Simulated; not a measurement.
# Si2UCu2, r2SCAN +U: a self-consistent calculation at fixed positions

Program: an electronic-structure code (development build), plane waves with its own PAW datasets. The cell matches entry 1534211 of the Crystallography Open Database, at 1.002 times its volume per atom.

## Input

Lengths are in Å, energies in eV and positions fractional. Keys for the starting density, mixing and convergence are left out.

```yaml
crystal:
  lattice:
    - [-1.99186803, 1.99186803, 4.97291545]
    - [1.99186803, -1.99186803, 4.97291545]
    - [1.99186803, 1.99186803, -4.97291545]
  atoms:
    - { symbol: Si, position: [0.382, 0.382, 0.0] }
    - { symbol: Si, position: [0.618, 0.618, 0.0] }
    - { symbol: U, position: [0.0, 0.0, 0.0], spin: 2.0 }
    - { symbol: Cu, position: [0.75, 0.25, 0.5], spin: 1.0 }
    - { symbol: Cu, position: [0.25, 0.75, 0.5], spin: 1.0 }
kpoints:
  mp_grid: { grid: [5, 5, 6], shift: [0.0, 0.0, 0.0] }
magnetization:
  spin_polarized: true
scf:
  occupations: { method: cold, width: 0.015 }
hamiltonian:
  pseudopotentials: { kind: paw }
  xc: r2scan
  hubbard:
    projectors: all-electron-ortho-atomic
    sites:
      - { species: Cu, l: d, u: 5.6, j: 0.83 }
      - { species: U, l: f, u: 6.59, j: 0.54 }
basis:
  ecutwfc: 500
```

## Result

- Free energy: -28639.9548 eV per cell, -5727.9910 eV per atom (its zero depends on the PAW datasets)
- Energy extrapolated to zero smearing: -28639.9548 eV per cell
- Valence electrons: 60
- k-points at the start of the run: 76 (the crystal's symmetry wasn't imposed)
- Spin: collinear
- Total spin moment of the cell: about 3.0 μB

Electrons near each atom are the smooth valence density's integral over a sphere (radii in Å: Si 1.40, U 1.40, Cu 1.40). The spheres may overlap, only waves up to 11 Å⁻¹ are summed, and the values aren't ionic charges. The spin moments are the program's own, from other spheres that don't overlap.

| Atom | Electrons | Spin moment, μB |
|---|---|---|
| Si 1 | 3.69 | -0.03 |
| Si 2 | 3.69 | -0.03 |
| U 3 | 11.01 | 2.77 |
| Cu 4 | 18.89 | -0.01 |
| Cu 5 | 18.89 | -0.01 |

Long-wave Fourier components of the smooth valence density, as the integral over the cell of the density times exp(-iG·r), in electrons:

| h k l | d, Å | Re | Im |
|---|---|---|---|
| 1 1 -1 | 4.973 | -24.0 | 0.00 |
| 0 1 0 | 3.698 | 4.82 | 0.00 |
| 0 1 -1 | 3.698 | 4.82 | 0.00 |
| 1 0 0 | 3.698 | 4.82 | 0.00 |
| 1 0 -1 | 3.698 | 4.82 | 0.00 |
| 0 0 1 | 2.817 | -21.7 | 0.00 |
| 1 -1 0 | 2.817 | -21.7 | 0.00 |
| 1 2 -2 | 2.548 | 4.86 | 0.00 |
| 1 2 -1 | 2.548 | 4.85 | 0.00 |
| 2 1 -2 | 2.548 | 4.86 | 0.00 |
| 2 1 -1 | 2.548 | 4.85 | 0.00 |
| 2 2 -2 | 2.486 | 29.4 | 0.00 |
| 2 0 -1 | 2.451 | 30.2 | 0.00 |
| 0 2 -1 | 2.451 | 30.2 | 0.00 |

This state isn't known to be the ground state. An open f shell has many self-consistent states, and a run often ends in a higher one.
